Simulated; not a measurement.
# Al4Zn2Se8, r2SCAN: a self-consistent calculation at fixed positions

Program: an electronic-structure code (development build), plane waves with its own PAW datasets. The cell is a known structure type with other elements put in, then strained and with its atoms displaced. It was generated, and needn't be a real material. It carries a charge of +2 e.

## Input

Lengths are in Å, energies in eV and positions fractional. Keys for the starting density, mixing and convergence are left out.

```yaml
crystal:
  lattice:
    - [0.158255, 5.140576, 5.176042]
    - [5.407234, -0.059088, 5.393385]
    - [5.283913, 5.234598, 0.064233]
  atoms:
    - { symbol: Al, position: [0.994906, 0.001378, 0.007326] }
    - { symbol: Al, position: [0.512622, 0.995341, 0.011307] }
    - { symbol: Al, position: [0.979455, 0.000619, 0.502649] }
    - { symbol: Al, position: [0.011663, 0.51494, 0.980596] }
    - { symbol: Zn, position: [0.381485, 0.385488, 0.360773] }
    - { symbol: Zn, position: [0.643065, 0.62057, 0.605789] }
    - { symbol: Se, position: [0.232615, 0.238147, 0.238925] }
    - { symbol: Se, position: [0.195175, 0.758564, 0.763044] }
    - { symbol: Se, position: [0.241326, 0.23343, 0.787736] }
    - { symbol: Se, position: [0.779943, 0.204523, 0.75735] }
    - { symbol: Se, position: [0.773392, 0.248792, 0.224482] }
    - { symbol: Se, position: [0.771483, 0.761855, 0.76451] }
    - { symbol: Se, position: [0.242753, 0.780979, 0.245428] }
    - { symbol: Se, position: [0.770915, 0.755076, 0.203871] }
kpoints:
  mp_grid: { grid: [3, 3, 3], shift: [0.5, 0.5, 0.0] }
magnetization:
  spin_polarized: false
scf:
  occupations: { method: fermi_dirac, width: 0.0141 }
  lower_state_search: "off"
hamiltonian:
  pseudopotentials: { kind: paw }
  xc: r2scan
total_charge: 2
basis:
  ecutwfc: 500
```

## Result

- Free energy: -52664.4739 eV per cell, -3761.7481 eV per atom (its zero depends on the PAW datasets)
- Energy extrapolated to zero smearing: -52664.4691 eV per cell
- Valence electrons: 162
- k-points at the start of the run: 14
- Spin: not polarised

Electrons near each atom are the smooth valence density's integral over a sphere (radii in Å: Al 1.40, Zn 1.40, Se 1.40). The spheres may overlap, only waves up to 11 Å⁻¹ are summed, and the values aren't ionic charges.

| Atom | Electrons |
|---|---|
| Al 1 | 2.20 |
| Al 2 | 2.24 |
| Al 3 | 2.28 |
| Al 4 | 2.41 |
| Zn 5 | 11.21 |
| Zn 6 | 11.02 |
| Se 7 | 15.10 |
| Se 8 | 15.20 |
| Se 9 | 15.07 |
| Se 10 | 15.17 |
| Se 11 | 15.16 |
| Se 12 | 15.22 |
| Se 13 | 15.11 |
| Se 14 | 15.26 |

Long-wave Fourier components of the smooth valence density, as the integral over the cell of the density times exp(-iG·r), in electrons:

| h k l | d, Å | Re | Im |
|---|---|---|---|
| 0 1 0 | 6.209 | -0.14 | 0.88 |
| 1 1 1 | 6.116 | -5.02 | 0.07 |
| 0 0 1 | 6.019 | 2.81 | -1.31 |
| 1 0 0 | 5.876 | 5.58 | 1.72 |
| 0 1 1 | 5.261 | 0.74 | 2.50 |
| 1 1 0 | 5.245 | 0.18 | 2.37 |
| 1 0 1 | 5.215 | -0.29 | 6.42 |
| 1 2 1 | 3.818 | -21.2 | -4.08 |
| 0 1 -1 | 3.754 | 20.6 | -4.75 |
| 1 1 2 | 3.718 | -21.2 | -4.33 |
| 1 -1 0 | 3.689 | 21.0 | -3.16 |
| 2 1 1 | 3.645 | -22.0 | 7.95 |
| 1 0 -1 | 3.619 | 21.0 | -5.01 |
| 1 2 0 | 3.234 | 5.31 | -1.64 |

This state isn't known to be the ground state.
